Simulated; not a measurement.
# F6PtMn, PBE +U: a self-consistent calculation at fixed positions

Program: an electronic-structure code (development build), plane waves with its own PAW datasets. The cell is strained, with displaced atoms. It was generated, and needn't be a real material.

## Input

Lengths are in Å, energies in eV and positions fractional. Keys for the starting density, mixing and convergence are left out.

```yaml
crystal:
  lattice:
    - [5.092753, -0.006576, -0.000909]
    - [-2.552072, 4.440086, 0.047809]
    - [0.00295, -2.906905, 4.77439]
  atoms:
    - { symbol: F, position: [0.223737, 0.888466, 0.773466] }
    - { symbol: F, position: [0.871827, 0.107133, 0.751] }
    - { symbol: F, position: [0.654089, 0.517307, 0.760485] }
    - { symbol: F, position: [0.761367, 0.113035, 0.24587] }
    - { symbol: F, position: [0.11068, 0.867357, 0.218743] }
    - { symbol: F, position: [0.3641, 0.476948, 0.241652] }
    - { symbol: Pt, position: [0.010551, 0.003066, 0.993262] }
    - { symbol: Mn, position: [0.49906, 0.993487, 0.501823] }
kpoints:
  mp_grid: { grid: [4, 5, 4], shift: [0.0, 0.0, 0.5] }
magnetization:
  spin_polarized: true
  magnetic_field: -61.3
scf:
  occupations: { method: fermi_dirac }
hamiltonian:
  pseudopotentials: { kind: paw }
  xc: pbe
  hubbard:
    projectors: atomic
    sites: [{ species: Mn, l: d, u: 2.1, j: 0.67 }]
basis:
  ecutwfc: 420
```

## Result

- Free energy: -21268.2023 eV per cell, -2658.5253 eV per atom (its zero depends on the PAW datasets)
- Energy extrapolated to zero smearing: -21268.2022 eV per cell
- Valence electrons: 75
- k-points at the start of the run: 40
- Spin: collinear
- Total spin moment of the cell: about -5.0 μB

Electrons near each atom are the smooth valence density's integral over a sphere (radii in Å: F 0.96, Pt 1.40, Mn 1.40). The spheres may overlap, only waves up to 11 Å⁻¹ are summed, and the values aren't ionic charges. The spin moments are the program's own, from other spheres that don't overlap.

| Atom | Electrons | Spin moment, μB |
|---|---|---|
| F 1 | 6.89 | -0.02 |
| F 2 | 6.77 | -0.03 |
| F 3 | 6.73 | -0.03 |
| F 4 | 6.74 | -0.03 |
| F 5 | 6.78 | -0.03 |
| F 6 | 6.74 | -0.03 |
| Pt 7 | 18.17 | -0.07 |
| Mn 8 | 14.14 | -4.05 |

Eigenvalues of the Hubbard occupation matrices (spin up; spin down):

- Mn 8 3d: 0.05 0.05 0.06 0.15 0.15; 0.97 0.97 1.00 1.00 1.00

Long-wave Fourier components of the smooth valence density, as its integral over the cell times exp(-iG·r), in electrons:

| h k l | d, Å | Re | Im |
|---|---|---|---|
| 0 0 1 | 4.805 | 4.87 | 0.74 |
| 1 -1 0 | 4.240 | 4.12 | -1.20 |
| 1 0 0 | 4.231 | 4.29 | 0.13 |
| 0 1 -1 | 4.215 | 3.50 | -0.77 |
| 0 1 0 | 3.814 | 30.0 | 0.63 |
| 1 -1 1 | 3.751 | 30.3 | -2.21 |
| 1 0 -1 | 3.746 | 30.0 | -3.23 |
| 1 -1 -1 | 2.808 | 14.1 | -2.94 |
| 1 0 1 | 2.805 | 15.4 | -0.84 |
| 0 1 -2 | 2.768 | 14.5 | 0.14 |
| 1 -2 1 | 2.560 | 5.55 | 0.04 |
| 1 1 -1 | 2.555 | 5.03 | -0.94 |
| 2 -1 0 | 2.546 | 4.49 | -2.50 |
| 0 1 1 | 2.441 | -0.65 | 1.54 |

This state isn't known to be the ground state.
